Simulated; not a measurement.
# Rh4Ce4Ge4, a composed functional: a self-consistent calculation at fixed positions

Program: an electronic-structure code (development build), plane waves with its own PAW datasets. The cell is strained, with displaced atoms. It was generated, and needn't be a real material.

## Input

Lengths are in Å, energies in eV and positions fractional. Keys for the starting density, mixing and convergence are left out.

```yaml
crystal:
  lattice:
    - [7.183809, 0.122702, 0.068063]
    - [0.07378, 4.394689, -0.019301]
    - [0.065241, -0.030769, 7.168471]
  atoms:
    - { symbol: Rh, position: [0.643368, 0.258703, 0.427211] }
    - { symbol: Rh, position: [0.853916, 0.750888, 0.924746] }
    - { symbol: Rh, position: [0.138865, 0.235971, 0.068945] }
    - { symbol: Rh, position: [0.370605, 0.743651, 0.573866] }
    - { symbol: Ce, position: [0.978181, 0.219679, 0.674543] }
    - { symbol: Ce, position: [0.510712, 0.746348, 0.176794] }
    - { symbol: Ce, position: [0.478775, 0.232171, 0.833696] }
    - { symbol: Ce, position: [0.010941, 0.763182, 0.326268] }
    - { symbol: Ge, position: [0.297848, 0.23792, 0.383583] }
    - { symbol: Ge, position: [0.196559, 0.751311, 0.894095] }
    - { symbol: Ge, position: [0.791486, 0.241588, 0.106477] }
    - { symbol: Ge, position: [0.69845, 0.7443, 0.611426] }
kpoints:
  mp_grid: { grid: [3, 4, 3], shift: [0.0, 0.0, 0.5] }
magnetization:
  spin_polarized: false
scf:
  occupations: { method: methfessel_paxton, width: 0.2088 }
hamiltonian:
  pseudopotentials: { kind: paw }
  xc: { exchange: r2scan, correlation: pbesol }
basis:
  ecutwfc: 500
```

## Result

- Free energy: -69335.9734 eV per cell, -5777.9978 eV per atom (its zero depends on the PAW datasets)
- Energy extrapolated to zero smearing: -69336.0034 eV per cell
- Valence electrons: 172
- k-points at the start of the run: 19
- Spin: not polarised

Electrons near each atom are the smooth valence density's integral over a sphere (radii in Å: Rh 1.40, Ce 1.40, Ge 1.40). The spheres may overlap, only waves up to 11 Å⁻¹ are summed, and the values aren't ionic charges.

| Atom | Electrons |
|---|---|
| Rh 1 | 16.47 |
| Rh 2 | 16.49 |
| Rh 3 | 16.49 |
| Rh 4 | 16.46 |
| Ce 5 | 9.45 |
| Ce 6 | 9.46 |
| Ce 7 | 9.44 |
| Ce 8 | 9.43 |
| Ge 9 | 13.29 |
| Ge 10 | 13.35 |
| Ge 11 | 13.35 |
| Ge 12 | 13.41 |

Long-wave Fourier components of the smooth valence density, as its integral over the cell times exp(-iG·r), in electrons:

| h k l | d, Å | Re | Im |
|---|---|---|---|
| 1 0 0 | 7.180 | -1.28 | 1.56 |
| 0 0 1 | 7.167 | 1.19 | 0.02 |
| 1 0 1 | 5.121 | 27.8 | -0.82 |
| 1 0 -1 | 5.025 | 29.8 | -1.47 |
| 0 1 0 | 4.393 | 3.89 | 0.24 |
| 1 1 0 | 3.805 | 2.31 | -2.34 |
| 0 1 -1 | 3.761 | 29.9 | -0.65 |
| 0 1 1 | 3.730 | -26.2 | -0.88 |
| 1 -1 0 | 3.692 | 3.22 | -0.95 |
| 2 0 0 | 3.590 | -20.7 | -0.07 |
| 0 0 2 | 3.584 | 24.4 | 1.07 |
| 1 1 1 | 3.364 | -3.70 | 0.95 |
| 1 1 -1 | 3.358 | -3.86 | 2.68 |
| 1 -1 1 | 3.305 | 0.65 | -0.35 |

This state isn't known to be the ground state.
